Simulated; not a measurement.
# Rb2F6Si, PBE: a self-consistent calculation at fixed positions

Program: an electronic-structure code (development build), plane waves with its own PAW datasets. The cell is a known structure type with other elements put in, then strained and with its atoms displaced. It was generated, and needn't be a real material.

## Input

Lengths are in Å, energies in eV and positions fractional. Keys for the starting density, mixing and convergence are left out.

```yaml
crystal:
  lattice:
    - [5.591359, -0.132228, 0.06919]
    - [-2.910192, 4.877898, -0.073219]
    - [0.056945, -0.036707, 4.693357]
  atoms:
    - { symbol: Rb, position: [0.330425, 0.660976, 0.695276] }
    - { symbol: Rb, position: [0.65531, 0.351935, 0.326815] }
    - { symbol: F, position: [0.158709, 0.866493, 0.217589] }
    - { symbol: F, position: [0.134426, 0.284322, 0.198773] }
    - { symbol: F, position: [0.720934, 0.863115, 0.216915] }
    - { symbol: F, position: [0.868446, 0.138036, 0.808634] }
    - { symbol: F, position: [0.278687, 0.126264, 0.764256] }
    - { symbol: F, position: [0.846942, 0.695388, 0.780161] }
    - { symbol: Si, position: [0.994134, 0.000424, 0.961024] }
kpoints:
  mp_grid: { grid: [4, 4, 4], shift: [0.5, 0.5, 0.0] }
magnetization:
  spin_polarized: false
scf:
  occupations: { method: fermi_dirac }
  lower_state_search: "off"
hamiltonian:
  pseudopotentials: { kind: paw }
  xc: pbe
basis:
  ecutwfc: 420
```

## Result

- Free energy: -12030.7593 eV per cell, -1336.7510 eV per atom (its zero depends on the PAW datasets)
- Energy extrapolated to zero smearing: -12030.7593 eV per cell
- Valence electrons: 64
- k-points at the start of the run: 32
- Spin: not polarised

Electrons near each atom are the smooth valence density's integral over a sphere (radii in Å: Rb 1.40, F 0.96, Si 1.40). The spheres may overlap, only waves up to 11 Å⁻¹ are summed, and the values aren't ionic charges.

| Atom | Electrons |
|---|---|
| Rb 1 | 7.49 |
| Rb 2 | 7.50 |
| F 3 | 6.73 |
| F 4 | 6.79 |
| F 5 | 6.79 |
| F 6 | 6.92 |
| F 7 | 6.84 |
| F 8 | 6.81 |
| Si 9 | 8.36 |

Long-wave Fourier components of the smooth valence density, as its integral over the cell times exp(-iG·r), in electrons:

| h k l | d, Å | Re | Im |
|---|---|---|---|
| 1 -1 0 | 4.932 | 9.76 | -0.49 |
| 0 1 0 | 4.807 | 8.57 | 0.29 |
| 1 0 0 | 4.734 | 8.94 | -0.50 |
| 0 0 1 | 4.692 | 5.68 | 0.65 |
| 1 -1 1 | 3.449 | 4.20 | 3.02 |
| 0 1 -1 | 3.383 | 7.02 | -0.24 |
| 1 0 1 | 3.354 | 7.81 | 0.96 |
| 1 -1 -1 | 3.351 | 5.32 | 2.64 |
| 0 1 1 | 3.333 | 4.60 | -0.82 |
| 1 0 -1 | 3.311 | 5.51 | -0.29 |
| 1 -2 0 | 2.838 | -0.40 | 1.55 |
| 2 -1 0 | 2.793 | -0.12 | 3.38 |
| 1 1 0 | 2.725 | -0.11 | -2.47 |
| 2 -2 0 | 2.466 | -18.3 | 0.89 |

This state isn't known to be the ground state.
